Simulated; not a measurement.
# Yb2As4Zn2, PBE: a self-consistent calculation at fixed positions

Program: an electronic-structure code (development build), plane waves with its own PAW datasets. The cell is a known structure type with other elements put in, then strained and with its atoms displaced. It was generated, and needn't be a real material.

## Input

Lengths are in Å, energies in eV and positions fractional. Keys for the starting density, mixing and convergence are left out.

```yaml
crystal:
  lattice:
    - [-0.018416, 6.106581, 0.043448]
    - [5.895415, -0.018416, -0.13221]
    - [3.070709, 3.000634, -5.925694]
  atoms:
    - { symbol: Yb, position: [0.500553, 0.504752, 0.998604], spin: 1.0 }
    - { symbol: Yb, position: [0.260588, 0.747662, 0.496631], spin: 1.0 }
    - { symbol: As, position: [0.381719, 0.347723, 0.745884] }
    - { symbol: As, position: [0.635091, 0.130814, 0.250719] }
    - { symbol: As, position: [0.872196, 0.881048, 0.747953] }
    - { symbol: As, position: [0.104317, 0.609362, 0.255667] }
    - { symbol: Zn, position: [0.995912, 0.999499, 0.003643] }
    - { symbol: Zn, position: [0.758271, 0.246379, 0.493754] }
kpoints:
  mp_grid: { grid: [4, 4, 3], shift: [0.5, 0.0, 0.0] }
magnetization:
  spin_polarized: true
scf:
  occupations: { method: fermi_dirac, width: 0.09 }
hamiltonian:
  pseudopotentials: { kind: paw }
  xc: pbe
basis:
  ecutwfc: 420
```

## Result

- Free energy: -53653.0559 eV per cell, -6706.6320 eV per atom (its zero depends on the PAW datasets)
- Energy extrapolated to zero smearing: -53652.8417 eV per cell
- Valence electrons: 132
- k-points at the start of the run: 24
- Spin: collinear, with every site's spin moment under 0.01 μB

Electrons near each atom are the smooth valence density's integral over a sphere (radii in Å: Yb 1.40, As 1.40, Zn 1.40). The spheres may overlap, only waves up to 11 Å⁻¹ are summed, and the values aren't ionic charges.

| Atom | Electrons |
|---|---|
| Yb 1 | 22.24 |
| Yb 2 | 22.20 |
| As 3 | 14.16 |
| As 4 | 14.23 |
| As 5 | 14.19 |
| As 6 | 14.18 |
| Zn 7 | 11.18 |
| Zn 8 | 11.31 |

Long-wave Fourier components of the smooth valence density, as its integral over the cell times exp(-iG·r), in electrons:

| h k l | d, Å | Re | Im |
|---|---|---|---|
| 0 0 1 | 5.876 | -1.04 | -0.94 |
| 1 0 0 | 5.450 | -9.95 | -7.47 |
| 1 0 1 | 5.387 | -8.36 | 8.26 |
| 0 1 1 | 5.364 | -9.27 | -6.86 |
| 0 1 0 | 5.174 | -9.37 | 7.72 |
| 1 -1 0 | 4.252 | -0.20 | 1.06 |
| 1 1 1 | 4.228 | -0.11 | -0.65 |
| 1 -1 -1 | 3.516 | 51.9 | -46.3 |
| 1 1 2 | 3.469 | 56.0 | -44.0 |
| 1 1 0 | 3.396 | 50.2 | 41.7 |
| 1 -1 1 | 3.377 | 54.4 | 42.6 |
| 0 1 2 | 3.332 | -10.1 | 10.6 |
| 1 0 -1 | 3.319 | -9.03 | 11.3 |
| 1 0 2 | 3.276 | -9.85 | -10.1 |

This state isn't known to be the ground state.
